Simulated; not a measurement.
# Se4Cu2O10, r2SCAN: a self-consistent calculation at fixed positions

Program: an electronic-structure code (development build), plane waves with its own PAW datasets. The cell matches entry 2211417 of the Crystallography Open Database, at 1.037 times its volume per atom.

## Input

Lengths are in Å, energies in eV and positions fractional. Keys for the starting density, mixing and convergence are left out.

```yaml
crystal:
  lattice:
    - [0.0, 4.929763, 0.0]
    - [6.269582, -2.464881, 0.0]
    - [3.024386, 0.0, -7.503344]
  atoms:
    - { symbol: Se, position: [0.2044, 0.2798, 0.17017] }
    - { symbol: Se, position: [0.9246, 0.7202, 0.32983] }
    - { symbol: Se, position: [0.7956, 0.7202, 0.82983] }
    - { symbol: Se, position: [0.0754, 0.2798, 0.67017] }
    - { symbol: Cu, position: [0.5, 0.0, 0.5] }
    - { symbol: Cu, position: [0.5, 0.0, 0.0] }
    - { symbol: O, position: [0.882, 0.0, 0.25] }
    - { symbol: O, position: [0.118, 0.0, 0.75] }
    - { symbol: O, position: [0.4009, 0.2512, 0.3407] }
    - { symbol: O, position: [0.1497, 0.7488, 0.1593] }
    - { symbol: O, position: [0.5991, 0.7488, 0.6593] }
    - { symbol: O, position: [0.8503, 0.2512, 0.8407] }
    - { symbol: O, position: [0.3987, 0.2524, 0.0126] }
    - { symbol: O, position: [0.1463, 0.7476, 0.4874] }
    - { symbol: O, position: [0.6013, 0.7476, 0.9874] }
    - { symbol: O, position: [0.8537, 0.2524, 0.5126] }
kpoints:
  mp_grid: { grid: [4, 3, 3], shift: [0.5, 0.0, 0.0] }
magnetization:
  spin_polarized: false
scf:
  occupations: { method: gaussian, width: 0.0237 }
  lower_state_search: "off"
hamiltonian:
  pseudopotentials: { kind: paw }
  xc: r2scan
basis:
  ecutwfc: 500
```

## Result

- Free energy: -40846.4849 eV per cell, -2552.9053 eV per atom (its zero depends on the PAW datasets)
- Energy extrapolated to zero smearing: -40846.4849 eV per cell
- Valence electrons: 162
- k-points at the start of the run: 18
- Spin: not polarised

Electrons near each atom are the smooth valence density's integral over a sphere (radii in Å: Se 1.40, Cu 1.40, O 0.95). The spheres may overlap, only waves up to 11 Å⁻¹ are summed, and the values aren't ionic charges.

| Atom | Electrons |
|---|---|
| Se 1 | 16.38 |
| Se 2 | 16.38 |
| Se 3 | 16.38 |
| Se 4 | 16.38 |
| Cu 5 | 18.78 |
| Cu 6 | 18.78 |
| O 7 | 5.72 |
| O 8 | 5.72 |
| O 9 | 5.77 |
| O 10 | 5.77 |
| O 11 | 5.77 |
| O 12 | 5.77 |
| O 13 | 5.77 |
| O 14 | 5.77 |
| O 15 | 5.77 |
| O 16 | 5.77 |

Long-wave Fourier components of the smooth valence density, as its integral over the cell times exp(-iG·r), in electrons:

| h k l | d, Å | Re | Im |
|---|---|---|---|
| 0 1 0 | 5.815 | 34.9 | 0.00 |
| 1 0 0 | 4.539 | 0.46 | 0.00 |
| 1 -1 0 | 4.539 | 0.46 | 0.00 |
| 1 0 1 | 4.162 | -31.2 | 0.00 |
| 1 -1 -1 | 4.162 | 31.2 | 0.00 |
| 0 1 2 | 3.882 | 1.57 | 0.00 |
| 0 0 2 | 3.752 | 7.36 | 0.00 |
| 1 0 -1 | 3.655 | 3.11 | 0.00 |
| 1 -1 1 | 3.655 | -3.11 | 0.00 |
| 1 1 1 | 3.166 | 21.7 | 0.00 |
| 1 -2 -1 | 3.166 | -21.7 | 0.00 |
| 1 0 2 | 3.124 | -78.1 | 0.00 |
| 1 -1 -2 | 3.124 | -78.1 | 0.00 |
| 1 1 0 | 3.047 | -53.2 | 0.00 |

This state isn't known to be the ground state.
